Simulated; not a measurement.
# Yb2Br4, PBE: a self-consistent calculation at fixed positions

Program: an electronic-structure code (development build), plane waves with its own PAW datasets. The cell matches entry 1534245 of the Crystallography Open Database, at 0.999 times its volume per atom.

## Input

Lengths are in Å, energies in eV and positions fractional. Keys for the starting density, mixing and convergence are left out.

```yaml
crystal:
  lattice:
    - [6.628042, 0.0, 0.0]
    - [0.0, 6.927953, 0.0]
    - [0.0, 0.0, 4.368709]
  atoms:
    - { symbol: Yb, position: [0.0, 0.0, 0.0] }
    - { symbol: Yb, position: [0.5, 0.5, 0.5] }
    - { symbol: Br, position: [0.2636, 0.3417, 0.0] }
    - { symbol: Br, position: [0.7364, 0.6583, 0.0] }
    - { symbol: Br, position: [0.7636, 0.1583, 0.5] }
    - { symbol: Br, position: [0.2364, 0.8417, 0.5] }
kpoints:
  mp_grid: { grid: [3, 3, 4], shift: [0.5, 0.0, 0.0] }
magnetization:
  spin_polarized: false
scf:
  occupations: { method: fermi_dirac }
  lower_state_search: "off"
hamiltonian:
  pseudopotentials: { kind: paw }
  xc: pbe
basis:
  ecutwfc: 420
```

## Result

- Free energy: -38734.1325 eV per cell, -6455.6887 eV per atom (its zero depends on the PAW datasets)
- Energy extrapolated to zero smearing: -38734.1247 eV per cell
- Valence electrons: 76
- k-points at the start of the run: 12
- Spin: not polarised

Electrons near each atom are the smooth valence density's integral over a sphere (radii in Å: Yb 1.40, Br 1.40). The spheres may overlap, only waves up to 11 Å⁻¹ are summed, and the values aren't ionic charges.

| Atom | Electrons |
|---|---|
| Yb 1 | 22.06 |
| Yb 2 | 22.06 |
| Br 3 | 6.14 |
| Br 4 | 6.14 |
| Br 5 | 6.14 |
| Br 6 | 6.14 |

Long-wave Fourier components of the smooth valence density, as its integral over the cell times exp(-iG·r), in electrons:

| h k l | d, Å | Re | Im |
|---|---|---|---|
| 1 1 0 | 4.789 | 41.0 | 0.00 |
| 1 -1 0 | 4.789 | 41.0 | 0.00 |
| 0 1 1 | 3.695 | 28.0 | 0.00 |
| 0 1 -1 | 3.695 | 28.0 | 0.00 |
| 1 0 1 | 3.648 | 35.0 | 0.00 |
| 1 0 -1 | 3.648 | 35.0 | 0.00 |
| 0 2 0 | 3.464 | 29.8 | 0.00 |
| 2 0 0 | 3.314 | 21.5 | 0.00 |
| 1 1 1 | 3.228 | -11.0 | 0.00 |
| 1 1 -1 | 3.228 | -11.0 | 0.00 |
| 1 -1 1 | 3.228 | 11.0 | 0.00 |
| 1 -1 -1 | 3.228 | 11.0 | 0.00 |
| 1 2 0 | 3.070 | 10.9 | 0.00 |
| 1 -2 0 | 3.070 | -10.9 | 0.00 |

This state isn't known to be the ground state.
